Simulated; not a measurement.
# P2B2O8, a composed functional: a self-consistent calculation at fixed positions

Program: an electronic-structure code (development build), plane waves with its own PAW datasets. The cell is a crystal's, with a point defect. It was generated, and needn't be a real material.

## Input

Lengths are in Å, energies in eV and positions fractional. Keys for the starting density, mixing and convergence are left out.

```yaml
crystal:
  lattice:
    - [-2.161436, 2.204695, 3.300762]
    - [4.332836, -0.020718, 0.020016]
    - [2.120001, 6.492168, -3.248255]
  atoms:
    - { symbol: P, position: [0.997368, 0.004956, 0.987513] }
    - { symbol: P, position: [0.506598, 0.009612, 0.496312] }
    - { symbol: B, position: [0.139356, 0.257286, 0.62053] }
    - { symbol: O, position: [0.633477, 0.2656, 0.109126] }
    - { symbol: O, position: [0.299816, 0.25465, 0.070271] }
    - { symbol: O, position: [0.871055, 0.303425, 0.541797] }
    - { symbol: B, position: [0.227538, 0.115204, 0.492915] }
    - { symbol: O, position: [0.730367, 0.120075, 0.999186] }
    - { symbol: O, position: [0.033673, 0.965249, 0.79287] }
    - { symbol: O, position: [0.551712, 0.001848, 0.293042] }
    - { symbol: O, position: [0.392003, 0.626059, 0.631618] }
    - { symbol: O, position: [0.867122, 0.606266, 0.125036] }
kpoints:
  mp_grid: { grid: [5, 5, 3], shift: [0.0, 0.0, 0.0] }
magnetization:
  spin_polarized: false
scf:
  occupations: { method: tetrahedron }
  lower_state_search: "off"
hamiltonian:
  pseudopotentials: { kind: paw }
  xc: { exchange: { rpw86: 0.35, pbe: 0.65 }, correlation: lda }
basis:
  ecutwfc: 420
```

## Result

- Free energy: -6467.4723 eV per cell, -538.9560 eV per atom (its zero depends on the PAW datasets)
- Valence electrons: 64
- k-points at the start of the run: 38
- Spin: not polarised

Electrons near each atom are the smooth valence density's integral over a sphere (radii in Å: P 1.39, B 1.15, O 0.95). The spheres may overlap, only waves up to 11 Å⁻¹ are summed, and the values aren't ionic charges.

| Atom | Electrons |
|---|---|
| P 1 | 9.56 |
| P 2 | 8.63 |
| B 3 | 5.28 |
| O 4 | 6.16 |
| O 5 | 6.01 |
| O 6 | 5.99 |
| B 7 | 3.72 |
| O 8 | 6.14 |
| O 9 | 6.04 |
| O 10 | 5.99 |
| O 11 | 6.03 |
| O 12 | 6.04 |

Long-wave Fourier components of the smooth valence density, as its integral over the cell times exp(-iG·r), in electrons:

| h k l | d, Å | Re | Im |
|---|---|---|---|
| 0 0 1 | 7.220 | 5.11 | -2.36 |
| 1 0 0 | 3.943 | -0.91 | 5.03 |
| 1 -1 0 | 3.731 | -4.02 | -0.23 |
| 0 1 1 | 3.721 | -1.27 | -4.18 |
| 1 0 1 | 3.651 | 10.5 | 14.6 |
| 0 1 0 | 3.637 | 9.49 | -12.7 |
| 0 0 2 | 3.610 | 10.6 | -16.3 |
| 1 -1 -1 | 3.606 | 14.1 | -18.6 |
| 1 0 -1 | 3.297 | -4.00 | -1.85 |
| 1 -1 1 | 3.084 | -1.23 | -0.43 |
| 0 1 2 | 3.054 | -6.48 | 0.02 |
| 0 1 -1 | 2.919 | 6.33 | -3.90 |
| 1 -1 -2 | 2.882 | -1.70 | 1.96 |
| 1 0 2 | 2.838 | 1.33 | 5.09 |

This state isn't known to be the ground state.
